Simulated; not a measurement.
# MnLi2O2, revPBE with spin-orbit coupling: a self-consistent calculation at fixed positions

Program: an electronic-structure code (development build), plane waves with its own PAW datasets. The cell is a known structure type with other elements put in, at an estimated volume. It was generated, and needn't be a real material.

## Input

Lengths are in Å, energies in eV and positions fractional. Keys for the starting density, mixing and convergence are left out.

```yaml
crystal:
  lattice:
    - [0.0, 2.950098, 0.0]
    - [3.708694, 0.0, 0.0]
    - [1.854347, 1.475049, -4.637851]
  atoms:
    - { symbol: Mn, position: [0.0, 0.0, 0.0], spin: 4.5, spin_axis: [0.0, 1.0, 0.0] }
    - { symbol: Li, position: [0.265, 0.265, 0.47] }
    - { symbol: Li, position: [0.735, 0.735, 0.53] }
    - { symbol: O, position: [0.643, 0.143, 0.714] }
    - { symbol: O, position: [0.357, 0.857, 0.286] }
kpoints:
  mp_grid: { grid: [6, 5, 4], shift: [0.0, 0.5, 0.0] }
magnetization:
  noncollinear: true
  spin_orbit: true
scf:
  occupations: { method: fermi_dirac, width: 0.0109 }
hamiltonian:
  pseudopotentials: { kind: paw_fr }
  xc: revpbe
basis:
  ecutwfc: 420
```

## Result

- Free energy: -5453.2951 eV per cell, -1090.6590 eV per atom (its zero depends on the PAW datasets)
- Energy extrapolated to zero smearing: -5453.2949 eV per cell
- Valence electrons: 33
- k-points at the start of the run: 62
- Spin: spinor wavefunctions
- Total spin moment of the cell: about (0.0, 3.0, 0.0) μB

Electrons near each atom are the smooth valence density's integral over a sphere (radii in Å: Mn 1.40, Li 1.40, O 0.95). The spheres may overlap, only waves up to 11 Å⁻¹ are summed, and the values aren't ionic charges. The spin moments are the program's own, under a smooth weight round each atom that overlaps its neighbours', so an atom can show some of a neighbour's spin and they needn't add up to the total.

| Atom | Electrons | Spin moment (x, y, z), μB |
|---|---|---|
| Mn 1 | 14.81 | 0.00, 2.75, 0.00 |
| Li 2 | 4.03 | 0.00, 0.02, 0.00 |
| Li 3 | 4.03 | 0.00, 0.02, 0.00 |
| O 4 | 5.75 | 0.00, 0.26, 0.00 |
| O 5 | 5.75 | 0.00, 0.26, 0.00 |

Long-wave Fourier components of the smooth valence density, as its integral over the cell times exp(-iG·r), in electrons:

| h k l | d, Å | Re | Im |
|---|---|---|---|
| 0 0 1 | 4.638 | 5.58 | 0.00 |
| 0 1 0 | 3.444 | 16.7 | 0.00 |
| 0 1 1 | 3.444 | 16.7 | 0.00 |
| 1 0 0 | 2.811 | 4.27 | 0.00 |
| 1 0 1 | 2.811 | 4.27 | 0.00 |
| 0 1 2 | 2.375 | 2.86 | 0.00 |
| 0 1 -1 | 2.375 | 2.86 | 0.00 |
| 0 0 2 | 2.319 | 5.26 | 0.00 |
| 1 1 1 | 2.309 | 4.61 | 0.00 |
| 1 -1 0 | 2.309 | 4.61 | 0.00 |
| 1 0 2 | 2.134 | 15.0 | 0.00 |
| 1 0 -1 | 2.134 | 15.0 | 0.00 |
| 1 1 0 | 2.067 | 6.21 | 0.00 |
| 1 1 2 | 2.067 | 6.21 | 0.00 |

This state isn't known to be the ground state.
